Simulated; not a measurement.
# Be2Tl2, PBE: a self-consistent calculation at fixed positions

Program: an electronic-structure code (development build), plane waves with its own PAW datasets. The cell is a known structure type with other elements put in, then strained and with its atoms displaced. It was generated, and needn't be a real material.

## Input

Lengths are in Å, energies in eV and positions fractional. Keys for the starting density, mixing and convergence are left out.

```yaml
crystal:
  lattice:
    - [3.393579, -0.078575, 0.021707]
    - [-1.764837, 3.149808, -0.022931]
    - [0.03521, -0.022621, 5.926003]
  atoms:
    - { symbol: Be, position: [0.338374, 0.6255, 0.005678] }
    - { symbol: Be, position: [0.668012, 0.303368, 0.488535] }
    - { symbol: Tl, position: [0.346446, 0.679999, 0.394844] }
    - { symbol: Tl, position: [0.668282, 0.383439, 0.885273] }
kpoints:
  mp_grid: { grid: [6, 6, 3], shift: [0.0, 0.5, 0.5] }
magnetization:
  spin_polarized: false
scf:
  occupations: { method: fermi_dirac }
  lower_state_search: "off"
hamiltonian:
  pseudopotentials: { kind: paw }
  xc: pbe
basis:
  ecutwfc: 420
```

## Result

- Free energy: -23065.7653 eV per cell, -5766.4413 eV per atom (its zero depends on the PAW datasets)
- Energy extrapolated to zero smearing: -23065.7364 eV per cell
- Valence electrons: 30
- k-points at the start of the run: 54
- Spin: not polarised

Electrons near each atom are the smooth valence density's integral over a sphere (radii in Å: Be 1.31, Tl 1.40). The spheres may overlap, only waves up to 11 Å⁻¹ are summed, and the values aren't ionic charges.

| Atom | Electrons |
|---|---|
| Be 1 | 3.10 |
| Be 2 | 2.98 |
| Tl 3 | 11.85 |
| Tl 4 | 11.82 |

Long-wave Fourier components of the smooth valence density, as its integral over the cell times exp(-iG·r), in electrons:

| h k l | d, Å | Re | Im |
|---|---|---|---|
| 0 0 1 | 5.926 | -0.42 | 0.34 |
| 0 1 0 | 3.108 | -9.02 | 1.52 |
| 1 -1 0 | 3.035 | -5.48 | -0.64 |
| 0 0 2 | 2.963 | 3.75 | 13.3 |
| 1 0 0 | 2.922 | -7.60 | 0.34 |
| 0 1 -1 | 2.761 | -7.78 | -5.37 |
| 0 1 1 | 2.744 | 4.50 | -8.19 |
| 1 -1 1 | 2.717 | 8.80 | -6.81 |
| 1 -1 -1 | 2.685 | -5.35 | -8.81 |
| 1 0 1 | 2.628 | -5.80 | 7.08 |
| 1 0 -1 | 2.614 | 6.65 | 6.72 |
| 0 1 -2 | 2.152 | -0.15 | 5.51 |
| 0 1 2 | 2.137 | -1.92 | -4.37 |
| 1 -1 2 | 2.135 | -0.19 | -2.59 |

This state isn't known to be the ground state.
